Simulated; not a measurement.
# Sr4N2Br2, PBE: a self-consistent calculation at fixed positions

Program: an electronic-structure code (development build), plane waves with its own PAW datasets. The cell is strained, with displaced atoms. It was generated, and needn't be a real material.

## Input

Lengths are in Å, energies in eV and positions fractional. Keys for the starting density, mixing and convergence are left out.

```yaml
crystal:
  lattice:
    - [6.036683, 3.64927, -0.050489]
    - [-2.014611, 3.653398, 0.078443]
    - [-0.118142, -2.336134, 7.301679]
  atoms:
    - { symbol: Sr, position: [0.108167, 0.373174, 0.665128] }
    - { symbol: Sr, position: [0.658132, 0.840865, 0.69907] }
    - { symbol: Sr, position: [0.39072, 0.20259, 0.320442] }
    - { symbol: Sr, position: [0.890493, 0.715606, 0.334142] }
    - { symbol: "N", position: [0.31026, 0.792214, 0.494921] }
    - { symbol: "N", position: [0.779569, 0.263537, 0.447714] }
    - { symbol: Br, position: [0.003578, 0.979245, 0.00677] }
    - { symbol: Br, position: [0.478795, 0.540916, 0.012609] }
kpoints:
  mp_grid: { grid: [3, 5, 3], shift: [0.0, 0.5, 0.0] }
magnetization:
  spin_polarized: false
scf:
  occupations: { method: fermi_dirac }
  lower_state_search: "off"
hamiltonian:
  pseudopotentials: { kind: paw }
  xc: pbe
basis:
  ecutwfc: 420
```

## Result

- Free energy: -20520.1829 eV per cell, -2565.0229 eV per atom (its zero depends on the PAW datasets)
- Energy extrapolated to zero smearing: -20520.1827 eV per cell
- Valence electrons: 64
- k-points at the start of the run: 23
- Spin: not polarised

Electrons near each atom are the smooth valence density's integral over a sphere (radii in Å: Sr 1.40, N 1.02, Br 1.40). The spheres may overlap, only waves up to 11 Å⁻¹ are summed, and the values aren't ionic charges.

| Atom | Electrons |
|---|---|
| Sr 1 | 8.06 |
| Sr 2 | 8.03 |
| Sr 3 | 8.09 |
| Sr 4 | 8.17 |
| N 5 | 4.58 |
| N 6 | 4.66 |
| Br 7 | 6.12 |
| Br 8 | 6.10 |

Long-wave Fourier components of the smooth valence density, as the integral over the cell of the density times exp(-iG·r), in electrons:

| h k l | d, Å | Re | Im |
|---|---|---|---|
| 0 0 1 | 7.328 | -12.4 | -2.23 |
| 1 0 0 | 6.942 | 0.99 | 1.02 |
| 1 0 -1 | 5.542 | -0.43 | -2.15 |
| 1 0 1 | 4.653 | -1.58 | 0.49 |
| 0 1 0 | 4.049 | 0.40 | 2.48 |
| 0 1 -1 | 3.967 | 2.76 | 2.46 |
| 0 0 2 | 3.664 | 1.57 | 2.86 |
| 1 1 -1 | 3.587 | 3.39 | 4.68 |
| 1 -1 0 | 3.503 | 5.32 | 2.17 |
| 1 0 -2 | 3.500 | 2.99 | -1.75 |
| 1 1 0 | 3.493 | -5.26 | 2.22 |
| 2 0 0 | 3.471 | 1.56 | 5.57 |
| 2 0 -1 | 3.371 | -6.43 | -1.90 |
| 1 -1 1 | 3.317 | -5.55 | -0.98 |

This state isn't known to be the ground state.
